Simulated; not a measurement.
# K4Sc4S8, PBE: a self-consistent calculation at fixed positions

Program: an electronic-structure code (development build), plane waves with its own PAW datasets. The cell is disordered. It was generated, and needn't be a real material.

## Input

Lengths are in Å, energies in eV and positions fractional. Keys for the starting density, mixing and convergence are left out.

```yaml
crystal:
  lattice:
    - [6.715041, -0.089624, -0.612652]
    - [-0.584129, 7.162691, -0.625235]
    - [-1.776857, 0.68013, 8.545565]
  atoms:
    - { symbol: K, position: [0.472651, 0.544369, 0.720524] }
    - { symbol: K, position: [0.099879, 0.755617, 0.402471] }
    - { symbol: K, position: [0.922884, 0.371135, 0.654678] }
    - { symbol: K, position: [0.267183, 0.176242, 0.011084] }
    - { symbol: Sc, position: [0.829845, 0.36651, 0.025589] }
    - { symbol: Sc, position: [0.856651, 0.861053, 0.992212] }
    - { symbol: Sc, position: [0.543988, 0.088486, 0.742524] }
    - { symbol: Sc, position: [0.207099, 0.629371, 0.972962] }
    - { symbol: S, position: [0.282694, 0.141279, 0.394505] }
    - { symbol: S, position: [0.53547, 0.871289, 0.123181] }
    - { symbol: S, position: [0.823736, 0.005391, 0.492573] }
    - { symbol: S, position: [0.590081, 0.231045, 0.328489] }
    - { symbol: S, position: [0.829062, 0.078924, 0.23525] }
    - { symbol: S, position: [0.130706, 0.976755, 0.697396] }
    - { symbol: S, position: [0.026724, 0.351412, 0.349314] }
    - { symbol: S, position: [0.558788, 0.772887, 0.465624] }
kpoints:
  mp_grid: { grid: [3, 3, 2], shift: [0.5, 0.5, 0.5] }
magnetization:
  spin_polarized: false
scf:
  occupations: { method: fermi_dirac }
  lower_state_search: "off"
hamiltonian:
  pseudopotentials: { kind: paw }
  xc: pbe
basis:
  ecutwfc: 420
```

## Result

- Free energy: -21908.5165 eV per cell, -1369.2823 eV per atom (its zero depends on the PAW datasets)
- Energy extrapolated to zero smearing: -21908.2151 eV per cell
- Valence electrons: 128
- k-points at the start of the run: 9
- Spin: not polarised

Electrons near each atom are the smooth valence density's integral over a sphere (radii in Å: K 1.40, Sc 1.40, S 1.32). The spheres may overlap, only waves up to 11 Å⁻¹ are summed, and the values aren't ionic charges.

| Atom | Electrons |
|---|---|
| K 1 | 7.91 |
| K 2 | 7.93 |
| K 3 | 7.93 |
| K 4 | 7.95 |
| Sc 5 | 9.41 |
| Sc 6 | 9.43 |
| Sc 7 | 9.33 |
| Sc 8 | 9.40 |
| S 9 | 5.21 |
| S 10 | 5.26 |
| S 11 | 5.34 |
| S 12 | 5.26 |
| S 13 | 5.50 |
| S 14 | 5.26 |
| S 15 | 5.33 |
| S 16 | 5.18 |

Long-wave Fourier components of the smooth valence density, as its integral over the cell times exp(-iG·r), in electrons:

| h k l | d, Å | Re | Im |
|---|---|---|---|
| 0 0 1 | 8.373 | 6.67 | 2.09 |
| 0 1 0 | 7.186 | 12.2 | -6.86 |
| 1 0 0 | 6.426 | 6.50 | 4.42 |
| 1 0 -1 | 6.016 | -0.01 | 8.67 |
| 0 1 -1 | 5.499 | -4.02 | 7.67 |
| 0 1 1 | 5.408 | -4.96 | -3.90 |
| 1 -1 0 | 5.012 | -13.0 | 5.47 |
| 1 -1 -1 | 4.779 | -2.86 | -1.10 |
| 1 1 0 | 4.595 | 0.54 | 5.15 |
| 1 0 1 | 4.502 | 4.83 | -7.49 |
| 1 1 -1 | 4.463 | -6.08 | 1.77 |
| 0 0 2 | 4.186 | 13.5 | 3.01 |
| 1 0 -2 | 4.098 | 6.97 | -5.55 |
| 1 -1 1 | 3.941 | 1.71 | 0.40 |

This state isn't known to be the ground state.
